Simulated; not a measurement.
# Bi, a composed functional: a self-consistent calculation at fixed positions

Program: an electronic-structure code (development build), plane waves with its own PAW datasets. The system is an isolated atom, molecule or cluster in a periodic box.

## Input

Lengths are in Å, energies in eV and positions fractional. Keys for the starting density, mixing and convergence are left out.

```yaml
crystal:
  lattice:
    - [9.879214, 0.0, 0.0]
    - [0.0, 9.963859, 0.0]
    - [0.0, 0.0, 10.523186]
  atoms:
    - { symbol: Bi, position: [0.117801, 0.922506, 0.405257] }
kpoints:
  mp_grid: { grid: [1, 1, 1], shift: [0.0, 0.0, 0.0] }
magnetization:
  spin_polarized: false
scf:
  occupations: { method: fermi_dirac, width: 0.0358 }
  lower_state_search: "off"
hamiltonian:
  pseudopotentials: { kind: paw }
  xc:
    exchange: { pbe: { weight: 1.0, kappa: 0.493, mu: 0.1212 } }
    correlation: pbe
basis:
  ecutwfc: 420
```

## Result

- Free energy: -12210.6628 eV per cell, -12210.6628 eV per atom (its zero depends on the PAW datasets)
- Energy extrapolated to zero smearing: -12210.5884 eV per cell
- Valence electrons: 15
- k-points at the start of the run: 1
- Spin: not polarised

Electrons near each atom are the smooth valence density's integral over a sphere (radii in Å: Bi 1.40). The spheres may overlap, only waves up to 11 Å⁻¹ are summed, and the values aren't ionic charges.

| Atom | Electrons |
|---|---|
| Bi 1 | 12.65 |

Long-wave Fourier components of the smooth valence density, as its integral over the cell times exp(-iG·r), in electrons:

| h k l | d, Å | Re | Im |
|---|---|---|---|
| 0 0 1 | 10.523 | -11.6 | -7.88 |
| 0 1 0 | 9.964 | 12.3 | 6.53 |
| 1 0 0 | 9.879 | 10.3 | -9.40 |
| 0 1 1 | 7.235 | -6.16 | -11.6 |
| 0 1 -1 | 7.235 | -13.0 | 1.42 |
| 1 0 1 | 7.203 | -13.0 | 1.89 |
| 1 0 -1 | 7.203 | -3.05 | 12.7 |
| 1 1 0 | 7.015 | 12.6 | -3.26 |
| 1 -1 0 | 7.015 | 4.39 | -12.3 |
| 1 1 1 | 5.837 | -11.6 | -4.12 |
| 1 1 -1 | 5.837 | -8.11 | 9.21 |
| 1 -1 1 | 5.837 | -9.90 | 7.25 |
| 1 -1 -1 | 5.837 | 3.05 | 11.9 |
| 0 0 2 | 5.262 | 4.36 | 10.9 |

This state isn't known to be the ground state.
